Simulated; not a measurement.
# ZnCl2, B3LYP: a self-consistent calculation at fixed positions

Program: an electronic-structure code (development build), plane waves with its own PAW datasets. The cell is a known structure type with other elements put in, at an estimated volume. It was generated, and needn't be a real material.

## Input

Lengths are in Å, energies in eV and positions fractional. Keys for the starting density, mixing and convergence are left out.

```yaml
crystal:
  lattice:
    - [1.828377, 3.166842, 0.0]
    - [-1.828377, 3.166842, 0.0]
    - [0.0, -2.111225, 5.761314]
  atoms:
    - { symbol: Zn, position: [0.0, 0.0, 0.0] }
    - { symbol: Cl, position: [0.25, 0.25, 0.75] }
    - { symbol: Cl, position: [0.75, 0.75, 0.25] }
kpoints:
  mp_grid: { grid: [4, 4, 2], shift: [0, 0, 0] }
magnetization:
  spin_polarized: false
scf:
  occupations: { method: fermi_dirac }
hamiltonian:
  pseudopotentials: { kind: paw }
  xc: b3lyp
basis:
  ecutwfc: 420
```

## Result

The hybrid ran on the mesh above. Its free energy and density were then corrected to a 6×6×3 mesh, by adding the change that a BLYP run showed between the two meshes.

- Free energy: -5500.2473 eV per cell, -1833.4158 eV per atom (its zero depends on the PAW datasets)
- Valence electrons: 26
- k-points at the start of the run: 14
- Spin: not polarised

Electrons near each atom are the smooth valence density's integral over a sphere (radii in Å: Zn 1.40, Cl 1.28). The spheres may overlap, only waves up to 11 Å⁻¹ are summed, and the values aren't ionic charges.

| Atom | Electrons |
|---|---|
| Zn 1 | 10.90 |
| Cl 2 | 6.22 |
| Cl 3 | 6.22 |

Long-wave Fourier components of the smooth valence density, as the integral over the cell of the density times exp(-iG·r), in electrons:

| h k l | d, Å | Re | Im |
|---|---|---|---|
| 0 0 1 | 5.761 | 10.5 | 0.00 |
| 0 1 0 | 3.115 | 8.50 | 0.00 |
| 1 1 -1 | 3.115 | 8.50 | 0.00 |
| 1 0 0 | 3.115 | 8.50 | 0.00 |
| 0 1 -1 | 2.974 | 1.38 | 0.00 |
| 1 0 -1 | 2.974 | 1.38 | 0.00 |
| 1 1 0 | 2.974 | 1.38 | 0.00 |
| 0 0 2 | 2.881 | 1.62 | 0.00 |
| 0 1 1 | 2.554 | 13.0 | 0.00 |
| 1 0 1 | 2.554 | 13.0 | 0.00 |
| 1 1 -2 | 2.554 | 13.0 | 0.00 |
| 0 1 -2 | 2.335 | 7.14 | 0.00 |
| 1 0 -2 | 2.335 | 7.14 | 0.00 |
| 1 1 1 | 2.335 | 7.14 | 0.00 |

This state isn't known to be the ground state.
